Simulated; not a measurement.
# PtNiO2, HSE06: a self-consistent calculation at fixed positions

Program: an electronic-structure code (development build), plane waves with its own PAW datasets. The cell is a known structure type with other elements put in, then strained and with its atoms displaced. It was generated, and needn't be a real material.

## Input

Lengths are in Å, energies in eV and positions fractional. Keys for the starting density, mixing and convergence are left out.

```yaml
crystal:
  lattice:
    - [1.508579, 2.530148, 0.002672]
    - [-1.421832, 2.480064, 0.0514]
    - [-0.130995, -1.604671, 5.971695]
  atoms:
    - { symbol: Pt, position: [0.020046, 0.977214, 0.987824] }
    - { symbol: Ni, position: [0.452513, 0.465931, 0.479163], spin: 2.0 }
    - { symbol: O, position: [0.142215, 0.088648, 0.341987] }
    - { symbol: O, position: [0.803106, 0.947661, 0.640843] }
kpoints:
  mp_grid: { grid: [7, 7, 3], shift: [0, 0, 0] }
magnetization:
  spin_polarized: true
scf:
  occupations: { method: fermi_dirac }
hamiltonian:
  pseudopotentials: { kind: paw }
  xc: hse06
basis:
  ecutwfc: 420
```

## Result

- Free energy: -19494.4411 eV per cell, -4873.6103 eV per atom (its zero depends on the PAW datasets)
- Energy extrapolated to zero smearing: -19494.4286 eV per cell
- Valence electrons: 48
- k-points at the start of the run: 74
- Spin: collinear
- Total spin moment of the cell: about 1.2 μB

Electrons near each atom are the smooth valence density's integral over a sphere (radii in Å: Pt 1.40, Ni 1.38, O 0.95). The spheres may overlap, only waves up to 11 Å⁻¹ are summed, and the values aren't ionic charges. The spin moments are the program's own, from other spheres that don't overlap.

| Atom | Electrons | Spin moment, μB |
|---|---|---|
| Pt 1 | 16.84 | 0.10 |
| Ni 2 | 19.23 | 0.92 |
| O 3 | 5.84 | 0.06 |
| O 4 | 5.81 | 0.03 |

Long-wave Fourier components of the smooth valence density, as its integral over the cell times exp(-iG·r), in electrons:

| h k l | d, Å | Re | Im |
|---|---|---|---|
| 0 0 1 | 5.986 | -7.30 | -1.30 |
| 0 0 2 | 2.993 | 21.0 | 4.82 |
| 1 0 0 | 2.534 | 0.87 | -4.09 |
| 1 0 -1 | 2.480 | 23.6 | 0.65 |
| 0 1 0 | 2.480 | 3.67 | -2.13 |
| 1 1 -1 | 2.472 | 3.30 | -4.99 |
| 1 1 0 | 2.426 | 19.4 | 6.02 |
| 0 1 -1 | 2.375 | 18.7 | 1.75 |
| 0 1 1 | 2.216 | 11.9 | 5.82 |
| 1 0 1 | 2.211 | 11.1 | 2.81 |
| 1 1 -2 | 2.166 | 11.5 | 2.12 |
| 1 0 -2 | 2.107 | -10.4 | -2.71 |
| 1 1 1 | 2.076 | -7.10 | -6.42 |
| 0 1 -2 | 2.009 | -8.04 | 1.37 |

This state isn't known to be the ground state.
